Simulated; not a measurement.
# H4PtNa2ZnF6Sn, a composed functional: a self-consistent calculation at fixed positions

Program: an electronic-structure code (development build), plane waves with its own PAW datasets. The cell is a stack of two films. It was generated, and needn't be a real material.

## Input

Lengths are in Å, energies in eV and positions fractional. Keys for the starting density, mixing and convergence are left out.

```yaml
crystal:
  lattice:
    - [5.133286, -0.007427, 0.010284]
    - [-2.44452, -4.632633, -0.014794]
    - [0.018597, 0.019646, 9.436915]
  atoms:
    - { symbol: H, position: [0.969442, 0.217183, 0.127176] }
    - { symbol: H, position: [0.511119, 0.790289, 0.140342] }
    - { symbol: H, position: [0.753157, 0.596632, 0.382171] }
    - { symbol: H, position: [0.188545, 0.992718, 0.388208] }
    - { symbol: Pt, position: [0.729124, 0.126361, 0.058672] }
    - { symbol: Na, position: [0.703605, 0.071254, 0.370263] }
    - { symbol: Na, position: [0.017617, 0.755563, 0.142935] }
    - { symbol: Zn, position: [0.792757, 0.622324, 0.564341] }
    - { symbol: F, position: [0.577825, 0.493817, 0.792503] }
    - { symbol: F, position: [0.069682, 0.553858, 0.891472] }
    - { symbol: F, position: [0.037001, 0.37494, 0.598984] }
    - { symbol: F, position: [0.689526, 0.039051, 0.793728] }
    - { symbol: F, position: [0.163906, 0.958147, 0.691582] }
    - { symbol: F, position: [0.505825, 0.844249, 0.516844] }
    - { symbol: Sn, position: [0.11453, 0.268264, 0.816832] }
kpoints:
  mp_grid: { grid: [4, 4, 2], shift: [0.5, 0.5, 0.5] }
magnetization:
  spin_polarized: false
scf:
  occupations: { method: fermi_dirac, width: 0.0942 }
  lower_state_search: "off"
hamiltonian:
  pseudopotentials: { kind: paw }
  xc:
    exchange: { pbe: { weight: 1.0, kappa: 0.664, mu: 0.2654 } }
    correlation: lda
basis:
  ecutwfc: 420
```

## Result

- Free energy: -30151.3243 eV per cell, -2010.0883 eV per atom (its zero depends on the PAW datasets)
- Energy extrapolated to zero smearing: -30151.2558 eV per cell
- Valence electrons: 108
- k-points at the start of the run: 16
- Spin: not polarised

Electrons near each atom are the smooth valence density's integral over a sphere (radii in Å: H 0.66, Pt 1.40, Na 1.40, Zn 1.40, F 0.96, Sn 1.40). The spheres may overlap, only waves up to 11 Å⁻¹ are summed, and the values aren't ionic charges.

| Atom | Electrons |
|---|---|
| H 1 | 1.13 |
| H 2 | 0.63 |
| H 3 | 0.62 |
| H 4 | 0.52 |
| Pt 5 | 17.24 |
| Na 6 | 8.83 |
| Na 7 | 8.21 |
| Zn 8 | 10.81 |
| F 9 | 6.67 |
| F 10 | 6.83 |
| F 11 | 6.67 |
| F 12 | 6.72 |
| F 13 | 6.66 |
| F 14 | 6.69 |
| Sn 15 | 12.82 |

Long-wave Fourier components of the smooth valence density, as its integral over the cell times exp(-iG·r), in electrons:

| h k l | d, Å | Re | Im |
|---|---|---|---|
| 0 0 1 | 9.437 | 3.79 | 23.3 |
| 0 0 2 | 4.718 | 2.33 | -7.63 |
| 0 1 0 | 4.636 | 8.61 | -6.04 |
| 1 0 0 | 4.543 | 15.0 | 23.1 |
| 1 -1 0 | 4.438 | -15.2 | 14.0 |
| 0 1 -1 | 4.168 | -3.68 | -0.86 |
| 0 1 1 | 4.154 | 11.4 | -27.0 |
| 1 0 1 | 4.096 | 18.5 | 5.29 |
| 1 0 -1 | 4.091 | -3.58 | -6.49 |
| 1 -1 1 | 4.024 | -11.4 | 17.5 |
| 1 -1 -1 | 4.007 | -5.32 | -5.52 |
| 0 1 -2 | 3.314 | -12.7 | 8.51 |
| 0 1 2 | 3.300 | 9.90 | 4.42 |
| 1 0 2 | 3.275 | 0.89 | 5.03 |

This state isn't known to be the ground state.
